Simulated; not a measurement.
# O6PtNa2H6, a composed functional: a self-consistent calculation at fixed positions

Program: an electronic-structure code (development build), plane waves with its own PAW datasets. The cell is a known structure type with other elements put in, at an estimated volume, with no exact symmetry. It was generated, and needn't be a real material.

## Input

Lengths are in Å, energies in eV and positions fractional. Keys for the starting density, mixing and convergence are left out.

```yaml
crystal:
  lattice:
    - [2.90452227, 5.12417138, 0.00299199]
    - [-2.92156569, 5.13401142, -0.03919563]
    - [0.03440179, -0.01704544, 4.78048461]
  atoms:
    - { symbol: O, position: [0.295244, 0.728781, 0.255426] }
    - { symbol: O, position: [0.978441, 0.297279, 0.253733] }
    - { symbol: O, position: [0.722492, 0.981199, 0.255964] }
    - { symbol: O, position: [0.699394, 0.269527, 0.746353] }
    - { symbol: O, position: [0.024822, 0.700977, 0.745526] }
    - { symbol: O, position: [0.274418, 0.024094, 0.744785] }
    - { symbol: Pt, position: [0.000367, 0.004559, 0.995983] }
    - { symbol: Na, position: [0.335927, 0.331217, 0.995258] }
    - { symbol: Na, position: [0.664106, 0.667641, 0.998389] }
    - { symbol: H, position: [0.350208, 0.798629, 0.406728] }
    - { symbol: H, position: [0.854293, 0.347254, 0.404541] }
    - { symbol: H, position: [0.806995, 0.849338, 0.408355] }
    - { symbol: H, position: [0.655867, 0.194591, 0.593184] }
    - { symbol: H, position: [0.152996, 0.648472, 0.594502] }
    - { symbol: H, position: [0.199126, 0.145277, 0.59592] }
kpoints:
  mp_grid: { grid: [4, 4, 4], shift: [0.5, 0.5, 0.5] }
magnetization:
  spin_polarized: false
scf:
  occupations: { method: gaussian, width: 0.243 }
  lower_state_search: "off"
hamiltonian:
  pseudopotentials: { kind: paw }
  xc:
    exchange: { pbe: { weight: 1.0, kappa: 1.238, mu: 0.1738 } }
    correlation: pbe
basis:
  ecutwfc: 420
```

## Result

- Free energy: -18904.6837 eV per cell, -1260.3122 eV per atom (its zero depends on the PAW datasets)
- Energy extrapolated to zero smearing: -18904.6837 eV per cell
- Valence electrons: 78
- k-points at the start of the run: 32
- Spin: not polarised

Electrons near each atom are the smooth valence density's integral over a sphere (radii in Å: O 0.95, Pt 1.40, Na 1.40, H 0.66). The spheres may overlap, only waves up to 11 Å⁻¹ are summed, and the values aren't ionic charges.

| Atom | Electrons |
|---|---|
| O 1 | 5.82 |
| O 2 | 5.84 |
| O 3 | 5.77 |
| O 4 | 5.85 |
| O 5 | 5.81 |
| O 6 | 5.84 |
| Pt 7 | 17.12 |
| Na 8 | 8.39 |
| Na 9 | 8.36 |
| H 10 | 1.07 |
| H 11 | 1.09 |
| H 12 | 0.97 |
| H 13 | 1.10 |
| H 14 | 1.05 |
| H 15 | 1.10 |

Long-wave Fourier components of the smooth valence density, as its integral over the cell times exp(-iG·r), in electrons:

| h k l | d, Å | Re | Im |
|---|---|---|---|
| 1 1 0 | 5.129 | 13.4 | -0.20 |
| 0 1 0 | 5.073 | 13.7 | -0.64 |
| 1 0 0 | 5.059 | 12.9 | -0.23 |
| 0 0 1 | 4.780 | 25.2 | 0.67 |
| 1 1 -1 | 3.509 | 7.24 | -0.56 |
| 0 1 -1 | 3.507 | 1.99 | -0.64 |
| 1 0 1 | 3.490 | 6.67 | 0.08 |
| 1 1 1 | 3.485 | 1.71 | -0.34 |
| 1 0 -1 | 3.459 | 1.69 | -0.05 |
| 0 1 1 | 3.451 | 6.75 | -0.28 |
| 1 2 0 | 2.953 | 11.3 | -0.44 |
| 2 1 0 | 2.945 | 10.5 | -0.47 |
| 1 -1 0 | 2.913 | 10.3 | 0.21 |
| 2 2 0 | 2.564 | -5.25 | -0.09 |

This state isn't known to be the ground state.
